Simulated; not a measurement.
# YbSe2Na, PBE: a self-consistent calculation at fixed positions

Program: an electronic-structure code (development build), plane waves with its own PAW datasets. The cell is a known structure type with other elements put in, then strained and with its atoms displaced. It was generated, and needn't be a real material.

## Input

Lengths are in Å, energies in eV and positions fractional. Keys for the starting density, mixing and convergence are left out.

```yaml
crystal:
  lattice:
    - [2.036052, 3.513265, -0.034765]
    - [-2.0483, 3.520336, -0.022326]
    - [-0.016938, -2.400227, 6.84682]
  atoms:
    - { symbol: Yb, position: [0.992468, 0.013416, 0.993377] }
    - { symbol: Se, position: [0.255624, 0.269115, 0.78887] }
    - { symbol: Se, position: [0.731375, 0.797494, 0.221362] }
    - { symbol: Na, position: [0.554019, 0.520585, 0.507547] }
kpoints:
  mp_grid: { grid: [5, 5, 3], shift: [0.0, 0.0, 0.0] }
magnetization:
  spin_polarized: false
scf:
  occupations: { method: fermi_dirac }
  lower_state_search: "off"
hamiltonian:
  pseudopotentials: { kind: paw }
  xc: pbe
basis:
  ecutwfc: 420
```

## Result

- Free energy: -26225.2787 eV per cell, -6556.3197 eV per atom (its zero depends on the PAW datasets)
- Energy extrapolated to zero smearing: -26225.1900 eV per cell
- Valence electrons: 65
- k-points at the start of the run: 38
- Spin: not polarised

Electrons near each atom are the smooth valence density's integral over a sphere (radii in Å: Yb 1.40, Se 1.40, Na 1.40). The spheres may overlap, only waves up to 11 Å⁻¹ are summed, and the values aren't ionic charges.

| Atom | Electrons |
|---|---|
| Yb 1 | 22.08 |
| Se 2 | 15.17 |
| Se 3 | 15.09 |
| Na 4 | 8.24 |

Long-wave Fourier components of the smooth valence density, as its integral over the cell times exp(-iG·r), in electrons:

| h k l | d, Å | Re | Im |
|---|---|---|---|
| 0 0 1 | 6.827 | 19.8 | 1.09 |
| 0 1 0 | 3.484 | 12.8 | -1.04 |
| 1 1 -1 | 3.475 | 5.95 | 2.23 |
| 1 0 0 | 3.467 | 9.24 | 3.09 |
| 0 0 2 | 3.413 | 2.95 | 2.20 |
| 1 0 -1 | 3.348 | 0.89 | -3.60 |
| 0 1 -1 | 3.346 | 2.16 | 1.20 |
| 1 1 0 | 3.309 | 0.51 | 0.14 |
| 1 1 -2 | 2.921 | 41.5 | -6.35 |
| 0 1 1 | 2.906 | 43.1 | -6.92 |
| 1 0 1 | 2.886 | 42.4 | -0.87 |
| 1 0 -2 | 2.691 | 2.25 | 0.27 |
| 0 1 -2 | 2.681 | -1.11 | -0.88 |
| 1 1 1 | 2.647 | 5.76 | 3.98 |

This state isn't known to be the ground state.
